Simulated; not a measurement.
# Rh3TeAg3Ir, a composed functional: a self-consistent calculation at fixed positions

Program: an electronic-structure code (development build), plane waves with its own PAW datasets. The cell is a stack of two films. It was generated, and needn't be a real material.

## Input

Lengths are in Å, energies in eV and positions fractional. Keys for the starting density, mixing and convergence are left out.

```yaml
crystal:
  lattice:
    - [4.02851, -0.000362, -0.008133]
    - [-0.000362, 4.046263, 0.00572]
    - [-0.017355, 0.012207, 8.52997]
  atoms:
    - { symbol: Rh, position: [0.215885, 0.672084, 0.121363] }
    - { symbol: Rh, position: [0.734673, 0.180289, 0.132437] }
    - { symbol: Rh, position: [0.710321, 0.677422, 0.400853] }
    - { symbol: Te, position: [0.216095, 0.17074, 0.398513] }
    - { symbol: Ag, position: [0.971933, 0.466013, 0.666124] }
    - { symbol: Ag, position: [0.474091, 0.486724, 0.868413] }
    - { symbol: Ag, position: [0.966593, 0.98634, 0.863726] }
    - { symbol: Ir, position: [0.469186, 0.979949, 0.658881] }
kpoints:
  mp_grid: { grid: [5, 5, 2], shift: [0.5, 0.5, 0.5] }
magnetization:
  spin_polarized: false
scf:
  occupations: { method: fermi_dirac }
  lower_state_search: "off"
hamiltonian:
  pseudopotentials: { kind: paw }
  xc:
    exchange: { pbe: { weight: 1.0, kappa: 0.674, mu: 0.255 } }
    correlation: { pbe: { weight: 1.0, beta: 0.0683 } }
basis:
  ecutwfc: 420
```

## Result

- Free energy: -61095.9023 eV per cell, -7636.9878 eV per atom (its zero depends on the PAW datasets)
- Energy extrapolated to zero smearing: -61095.7364 eV per cell
- Valence electrons: 141
- k-points at the start of the run: 25
- Spin: not polarised

Electrons near each atom are the smooth valence density's integral over a sphere (radii in Å: Rh 1.40, Te 1.40, Ag 1.40, Ir 1.40). The spheres may overlap, only waves up to 11 Å⁻¹ are summed, and the values aren't ionic charges.

| Atom | Electrons |
|---|---|
| Rh 1 | 16.03 |
| Rh 2 | 16.02 |
| Rh 3 | 16.15 |
| Te 4 | 14.13 |
| Ag 5 | 18.39 |
| Ag 6 | 18.35 |
| Ag 7 | 18.37 |
| Ir 8 | 16.02 |

Long-wave Fourier components of the smooth valence density, as its integral over the cell times exp(-iG·r), in electrons:

| h k l | d, Å | Re | Im |
|---|---|---|---|
| 0 0 1 | 8.530 | 3.82 | 14.7 |
| 0 0 2 | 4.265 | -9.18 | 2.67 |
| 0 1 0 | 4.046 | -3.04 | -0.26 |
| 1 0 0 | 4.029 | 3.04 | 2.53 |
| 0 1 1 | 3.660 | 1.36 | -2.04 |
| 0 1 -1 | 3.652 | -1.44 | 1.44 |
| 1 0 -1 | 3.648 | -0.11 | -3.42 |
| 1 0 1 | 3.637 | 1.17 | 0.81 |
| 0 1 2 | 2.940 | -2.24 | 4.67 |
| 1 0 -2 | 2.934 | -1.54 | 2.64 |
| 0 1 -2 | 2.931 | 3.12 | 0.79 |
| 1 0 2 | 2.923 | -4.21 | -5.22 |
| 1 -1 0 | 2.855 | 1.70 | 3.87 |
| 1 1 0 | 2.855 | 5.23 | -1.73 |

This state isn't known to be the ground state.
